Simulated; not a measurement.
# Pb2Se2Br6, PBEsol: a self-consistent calculation at fixed positions

Program: an electronic-structure code (development build), plane waves with its own PAW datasets. The cell is a known structure type with other elements put in, then strained and with its atoms displaced. It was generated, and needn't be a real material.

## Input

Lengths are in Å, energies in eV and positions fractional. Keys for the starting density, mixing and convergence are left out.

```yaml
crystal:
  lattice:
    - [5.406225, 0.210096, 0.057936]
    - [0.254947, 7.094022, 0.047654]
    - [-2.166941, -0.032401, 7.967667]
  atoms:
    - { symbol: Pb, position: [0.644435, 0.25341, 0.29043] }
    - { symbol: Pb, position: [0.366262, 0.749768, 0.696936] }
    - { symbol: Se, position: [0.090205, 0.745225, 0.168381] }
    - { symbol: Se, position: [0.914952, 0.249215, 0.840367] }
    - { symbol: Br, position: [0.717785, 0.740526, 0.12414] }
    - { symbol: Br, position: [0.303928, 0.248953, 0.885393] }
    - { symbol: Br, position: [0.206329, 0.51338, 0.339514] }
    - { symbol: Br, position: [0.802318, 0.007381, 0.659708] }
    - { symbol: Br, position: [0.80523, 0.486425, 0.663342] }
    - { symbol: Br, position: [0.211842, 0.984067, 0.343638] }
kpoints:
  mp_grid: { grid: [4, 3, 3], shift: [0.5, 0.0, 0.5] }
magnetization:
  spin_polarized: false
scf:
  occupations: { method: gaussian, width: 0.1243 }
  lower_state_search: "off"
hamiltonian:
  pseudopotentials: { kind: paw }
  xc: pbesol
basis:
  ecutwfc: 420
```

## Result

- Free energy: -50768.5710 eV per cell, -5076.8571 eV per atom (its zero depends on the PAW datasets)
- Energy extrapolated to zero smearing: -50768.5444 eV per cell
- Valence electrons: 102
- k-points at the start of the run: 18
- Spin: not polarised

Electrons near each atom are the smooth valence density's integral over a sphere (radii in Å: Pb 1.40, Se 1.40, Br 1.40). The spheres may overlap, only waves up to 11 Å⁻¹ are summed, and the values aren't ionic charges.

| Atom | Electrons |
|---|---|
| Pb 1 | 11.83 |
| Pb 2 | 11.83 |
| Se 3 | 15.96 |
| Se 4 | 15.70 |
| Br 5 | 6.56 |
| Br 6 | 6.39 |
| Br 7 | 6.32 |
| Br 8 | 6.16 |
| Br 9 | 6.25 |
| Br 10 | 6.20 |

Long-wave Fourier components of the smooth valence density, as its integral over the cell times exp(-iG·r), in electrons:

| h k l | d, Å | Re | Im |
|---|---|---|---|
| 0 0 1 | 7.990 | 3.83 | -0.82 |
| 0 1 0 | 7.078 | -0.88 | 0.27 |
| 0 1 1 | 5.331 | 10.4 | -1.01 |
| 0 1 -1 | 5.266 | -11.5 | -2.78 |
| 1 0 0 | 5.221 | 12.7 | 0.07 |
| 1 0 -1 | 4.984 | 16.9 | 1.03 |
| 1 1 0 | 4.362 | 21.2 | -0.34 |
| 1 1 -1 | 4.204 | -33.5 | 1.17 |
| 1 -1 0 | 4.058 | -21.2 | -0.07 |
| 0 0 2 | 3.995 | -33.8 | -0.49 |
| 1 -1 -1 | 3.957 | 32.5 | -1.62 |
| 1 0 1 | 3.939 | 4.94 | 0.53 |
| 1 0 -2 | 3.648 | -4.10 | -1.46 |
| 0 2 0 | 3.539 | -33.6 | -0.56 |

This state isn't known to be the ground state.
